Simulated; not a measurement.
# Sr4Bi2, r2SCAN: a self-consistent calculation at fixed positions

Program: an electronic-structure code (development build), plane waves with its own PAW datasets. The cell is a slab in vacuum. It was generated, and needn't be a real material.

## Input

Lengths are in Å, energies in eV and positions fractional. Keys for the starting density, mixing and convergence are left out.

```yaml
crystal:
  lattice:
    - [9.311695, 0.0, 0.0]
    - [1.43062, 4.751223, 0.0]
    - [0.0, 0.0, 21.26157211]
  atoms:
    - { symbol: Sr, position: [0.008251, 0.493111, 0.39978229] }
    - { symbol: Sr, position: [0.084643, 0.925161, 0.51767499] }
    - { symbol: Sr, position: [0.394327, 0.294258, 0.48324132] }
    - { symbol: Sr, position: [0.750814, 0.605304, 0.56133044] }
    - { symbol: Bi, position: [0.750656, 0.116481, 0.43302088] }
    - { symbol: Bi, position: [0.396905, 0.795659, 0.60021771] }
kpoints:
  mp_grid: { grid: [2, 4, 1], shift: [0.0, 0.0, 0.0] }
magnetization:
  spin_polarized: false
scf:
  occupations: { method: fermi_dirac }
  lower_state_search: "off"
hamiltonian:
  pseudopotentials: { kind: paw }
  xc: r2scan
efield:
  axis: 3
  dipole_correction: true
basis:
  ecutwfc: 500
```

## Result

- Free energy: -39043.2942 eV per cell, -6507.2157 eV per atom (its zero depends on the PAW datasets)
- Energy extrapolated to zero smearing: -39043.1931 eV per cell
- Valence electrons: 70
- k-points at the start of the run: 6
- Spin: not polarised

Electrons near each atom are the smooth valence density's integral over a sphere (radii in Å: Sr 1.40, Bi 1.40). The spheres may overlap, only waves up to 11 Å⁻¹ are summed, and the values aren't ionic charges.

| Atom | Electrons |
|---|---|
| Sr 1 | 7.99 |
| Sr 2 | 8.04 |
| Sr 3 | 7.98 |
| Sr 4 | 7.97 |
| Bi 5 | 12.94 |
| Bi 6 | 12.89 |

Long-wave Fourier components of the smooth valence density, as the integral over the cell of the density times exp(-iG·r), in electrons:

| h k l | d, Å | Re | Im |
|---|---|---|---|
| 0 0 1 | 21.262 | -61.9 | 0.68 |
| 0 0 2 | 10.631 | 41.3 | -0.59 |
| 1 0 0 | 8.916 | -1.83 | 3.81 |
| 1 0 1 | 8.223 | 8.46 | -13.8 |
| 1 0 -1 | 8.223 | -5.94 | 6.34 |
| 0 0 3 | 7.087 | -16.7 | -0.47 |
| 1 0 2 | 6.832 | -11.4 | 18.2 |
| 1 0 -2 | 6.832 | 11.7 | -11.9 |
| 1 0 3 | 5.548 | 9.99 | -14.1 |
| 1 0 -3 | 5.548 | -13.2 | 11.4 |
| 0 0 4 | 5.315 | -3.24 | 1.99 |
| 1 1 0 | 4.808 | 5.10 | -1.65 |
| 0 1 0 | 4.751 | 3.90 | 3.80 |
| 1 1 1 | 4.689 | 7.32 | 2.52 |

This state isn't known to be the ground state.
